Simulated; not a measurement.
# Cs4C8Na2As2, r2SCAN: a self-consistent calculation at fixed positions

Program: an electronic-structure code (development build), plane waves with its own PAW datasets. The cell is a known structure type with other elements put in, then strained and with its atoms displaced. It was generated, and needn't be a real material.

## Input

Lengths are in Å, energies in eV and positions fractional. Keys for the starting density, mixing and convergence are left out.

```yaml
crystal:
  lattice:
    - [7.884521, -0.042665, -0.111484]
    - [-0.031745, 5.973824, -0.072129]
    - [-0.280906, -0.069824, 5.923997]
  atoms:
    - { symbol: Cs, position: [0.520452, 0.751851, 0.306666] }
    - { symbol: Cs, position: [0.497986, 0.263996, 0.668699] }
    - { symbol: C, position: [0.167731, 0.735169, 0.035132] }
    - { symbol: C, position: [0.836706, 0.248359, 0.979001] }
    - { symbol: Cs, position: [0.184791, 0.233572, 0.160811] }
    - { symbol: Cs, position: [0.823606, 0.734167, 0.846981] }
    - { symbol: Na, position: [0.025597, 0.753635, 0.360461] }
    - { symbol: Na, position: [0.98641, 0.238259, 0.649977] }
    - { symbol: C, position: [0.166622, 0.536761, 0.648409] }
    - { symbol: C, position: [0.820599, 0.015387, 0.356827] }
    - { symbol: C, position: [0.835844, 0.473014, 0.342591] }
    - { symbol: C, position: [0.172659, 0.956957, 0.639277] }
    - { symbol: C, position: [0.436903, 0.736423, 0.789287] }
    - { symbol: C, position: [0.56895, 0.245643, 0.197914] }
    - { symbol: As, position: [0.23149, 0.740366, 0.792193] }
    - { symbol: As, position: [0.758564, 0.245323, 0.196976] }
kpoints:
  mp_grid: { grid: [3, 3, 3], shift: [0.5, 0.0, 0.0] }
magnetization:
  spin_polarized: false
scf:
  occupations: { method: fermi_dirac, width: 0.0206 }
  lower_state_search: "off"
hamiltonian:
  pseudopotentials: { kind: paw }
  xc: r2scan
basis:
  ecutwfc: 500
```

## Result

- Free energy: -37418.6290 eV per cell, -2338.6643 eV per atom (its zero depends on the PAW datasets)
- Energy extrapolated to zero smearing: -37418.6195 eV per cell
- Valence electrons: 116
- k-points at the start of the run: 14
- Spin: not polarised

Electrons near each atom are the smooth valence density's integral over a sphere (radii in Å: Cs 1.40, C 1.06, Na 1.40, As 1.40). The spheres may overlap, only waves up to 11 Å⁻¹ are summed, and the values aren't ionic charges.

| Atom | Electrons |
|---|---|
| Cs 1 | 6.76 |
| Cs 2 | 6.75 |
| C 3 | 4.10 |
| C 4 | 4.44 |
| Cs 5 | 6.74 |
| Cs 6 | 6.75 |
| Na 7 | 8.81 |
| Na 8 | 8.68 |
| C 9 | 4.15 |
| C 10 | 3.68 |
| C 11 | 3.75 |
| C 12 | 3.85 |
| C 13 | 3.86 |
| C 14 | 4.28 |
| As 15 | 17.63 |
| As 16 | 17.62 |

Long-wave Fourier components of the smooth valence density, as its integral over the cell times exp(-iG·r), in electrons:

| h k l | d, Å | Re | Im |
|---|---|---|---|
| 1 0 0 | 7.870 | 14.7 | 0.23 |
| 0 1 0 | 5.972 | -0.62 | 0.81 |
| 0 0 1 | 5.918 | -0.04 | -0.46 |
| 1 0 -1 | 4.877 | -28.9 | 0.10 |
| 1 -1 0 | 4.785 | -25.6 | -0.55 |
| 1 1 0 | 4.730 | 27.0 | 2.01 |
| 1 0 1 | 4.596 | 21.0 | 2.83 |
| 0 1 -1 | 4.256 | 15.9 | 1.13 |
| 0 1 1 | 4.154 | -17.6 | -3.33 |
| 2 0 0 | 3.935 | -10.6 | -3.46 |
| 1 1 -1 | 3.801 | 2.30 | -2.09 |
| 1 -1 -1 | 3.754 | -2.47 | 0.53 |
| 1 -1 1 | 3.689 | -10.9 | 0.87 |
| 1 1 1 | 3.598 | 8.86 | 0.52 |

This state isn't known to be the ground state.
